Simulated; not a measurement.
# Ag3SI, BLYP: a self-consistent calculation at fixed positions

Program: an electronic-structure code (development build), plane waves with its own PAW datasets. The cell is strained, with displaced atoms. It was generated, and needn't be a real material.

## Input

Lengths are in Å, energies in eV and positions fractional. Keys for the starting density, mixing and convergence are left out.

```yaml
crystal:
  lattice:
    - [4.765135, -0.015007, 0.140435]
    - [-0.015007, 4.828759, 0.034032]
    - [0.140435, 0.034032, 4.76833]
  atoms:
    - { symbol: Ag, position: [0.525917, 0.892861, 0.006755] }
    - { symbol: Ag, position: [0.012592, 0.537368, 0.890077] }
    - { symbol: Ag, position: [0.894564, 0.014392, 0.537425] }
    - { symbol: S, position: [0.034833, 0.03735, 0.030076] }
    - { symbol: I, position: [0.494701, 0.496975, 0.492988] }
kpoints:
  mp_grid: { grid: [4, 4, 4], shift: [0.0, 0.5, 0.0] }
magnetization:
  spin_polarized: false
scf:
  occupations: { method: fermi_dirac }
  lower_state_search: "off"
hamiltonian:
  pseudopotentials: { kind: paw }
  xc: blyp
basis:
  ecutwfc: 420
```

## Result

- Free energy: -31254.5203 eV per cell, -6250.9041 eV per atom (its zero depends on the PAW datasets)
- Energy extrapolated to zero smearing: -31254.5200 eV per cell
- Valence electrons: 80
- k-points at the start of the run: 32
- Spin: not polarised

Electrons near each atom are the smooth valence density's integral over a sphere (radii in Å: Ag 1.40, S 1.32, I 1.40). The spheres may overlap, only waves up to 11 Å⁻¹ are summed, and the values aren't ionic charges.

| Atom | Electrons |
|---|---|
| Ag 1 | 18.09 |
| Ag 2 | 18.08 |
| Ag 3 | 18.09 |
| S 4 | 5.52 |
| I 5 | 15.14 |

Long-wave Fourier components of the smooth valence density, as its integral over the cell times exp(-iG·r), in electrons:

| h k l | d, Å | Re | Im |
|---|---|---|---|
| 0 1 0 | 4.828 | 3.53 | 11.0 |
| 0 0 1 | 4.762 | 3.44 | 11.8 |
| 1 0 0 | 4.759 | 3.43 | 9.71 |
| 1 0 1 | 3.470 | -0.54 | 4.61 |
| 0 1 1 | 3.415 | -0.16 | 5.84 |
| 1 -1 0 | 3.401 | 1.64 | 17.6 |
| 1 1 0 | 3.378 | 0.51 | 4.14 |
| 0 1 -1 | 3.366 | 2.84 | 17.4 |
| 1 0 -1 | 3.271 | 1.85 | -18.4 |
| 1 1 1 | 2.825 | -41.1 | -16.3 |
| 1 -1 1 | 2.810 | -33.3 | -6.67 |
| 1 -1 -1 | 2.727 | -31.9 | 5.29 |
| 1 1 -1 | 2.690 | -31.2 | -5.31 |
| 0 2 0 | 2.414 | 31.6 | 3.15 |

This state isn't known to be the ground state.
